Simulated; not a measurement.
# Y2Be2O6, r2SCAN: a self-consistent calculation at fixed positions

Program: an electronic-structure code (development build), plane waves with its own PAW datasets. The cell is a known structure type with other elements put in, at an estimated volume, with no exact symmetry. It was generated, and needn't be a real material.

## Input

Lengths are in Å, energies in eV and positions fractional. Keys for the starting density, mixing and convergence are left out.

```yaml
crystal:
  lattice:
    - [1.76079622, 2.98777196, 0.01737177]
    - [-3.49806293, -0.01358993, 4.05e-06]
    - [-1.315e-05, 0.06274571, 10.85508966]
  atoms:
    - { symbol: "Y", position: [0.967764, 0.015326, 0.016935] }
    - { symbol: "Y", position: [0.954705, 0.000484, 0.507706] }
    - { symbol: Be, position: [0.64512, 0.337175, 0.236955] }
    - { symbol: Be, position: [0.383996, 0.677934, 0.730402] }
    - { symbol: O, position: [0.989656, 0.998187, 0.266548] }
    - { symbol: O, position: [0.970772, 0.998802, 0.756159] }
    - { symbol: O, position: [0.687314, 0.374817, 0.068443] }
    - { symbol: O, position: [0.265528, 0.624835, 0.565027] }
    - { symbol: O, position: [0.675646, 0.355264, 0.427846] }
    - { symbol: O, position: [0.37957, 0.667892, 0.906735] }
kpoints:
  mp_grid: { grid: [6, 6, 2], shift: [0.0, 0.0, 0.0] }
magnetization:
  spin_polarized: false
scf:
  occupations: { method: fermi_dirac }
  lower_state_search: "off"
hamiltonian:
  pseudopotentials: { kind: paw }
  xc: r2scan
basis:
  ecutwfc: 500
```

## Result

- Free energy: -11324.2731 eV per cell, -1132.4273 eV per atom (its zero depends on the PAW datasets)
- Energy extrapolated to zero smearing: -11324.1314 eV per cell
- Valence electrons: 62
- k-points at the start of the run: 40
- Spin: not polarised

Electrons near each atom are the smooth valence density's integral over a sphere (radii in Å: Y 1.40, Be 1.31, O 0.95). The spheres may overlap, only waves up to 11 Å⁻¹ are summed, and the values aren't ionic charges.

| Atom | Electrons |
|---|---|
| Y 1 | 9.44 |
| Y 2 | 9.54 |
| Be 3 | 1.89 |
| Be 4 | 2.21 |
| O 5 | 5.57 |
| O 6 | 5.54 |
| O 7 | 5.91 |
| O 8 | 5.86 |
| O 9 | 5.72 |
| O 10 | 5.65 |

Long-wave Fourier components of the smooth valence density, as its integral over the cell times exp(-iG·r), in electrons:

| h k l | d, Å | Re | Im |
|---|---|---|---|
| 0 0 1 | 10.854 | -0.96 | -0.01 |
| 0 0 2 | 5.427 | 16.2 | -0.15 |
| 0 0 3 | 3.618 | -1.54 | -1.34 |
| 1 -1 0 | 3.027 | 11.3 | 3.73 |
| 0 1 0 | 3.007 | 7.72 | -0.09 |
| 1 0 0 | 2.981 | 11.1 | 4.36 |
| 1 -1 1 | 2.921 | -6.92 | -0.34 |
| 1 -1 -1 | 2.912 | 9.97 | 0.69 |
| 0 1 1 | 2.902 | -6.64 | -0.26 |
| 0 1 -1 | 2.893 | 7.24 | 0.22 |
| 1 0 1 | 2.883 | 4.66 | 0.59 |
| 1 0 -1 | 2.866 | -9.13 | 2.17 |
| 0 0 4 | 2.714 | 12.6 | -6.36 |
| 1 -1 2 | 2.650 | -4.52 | 1.22 |

This state isn't known to be the ground state.
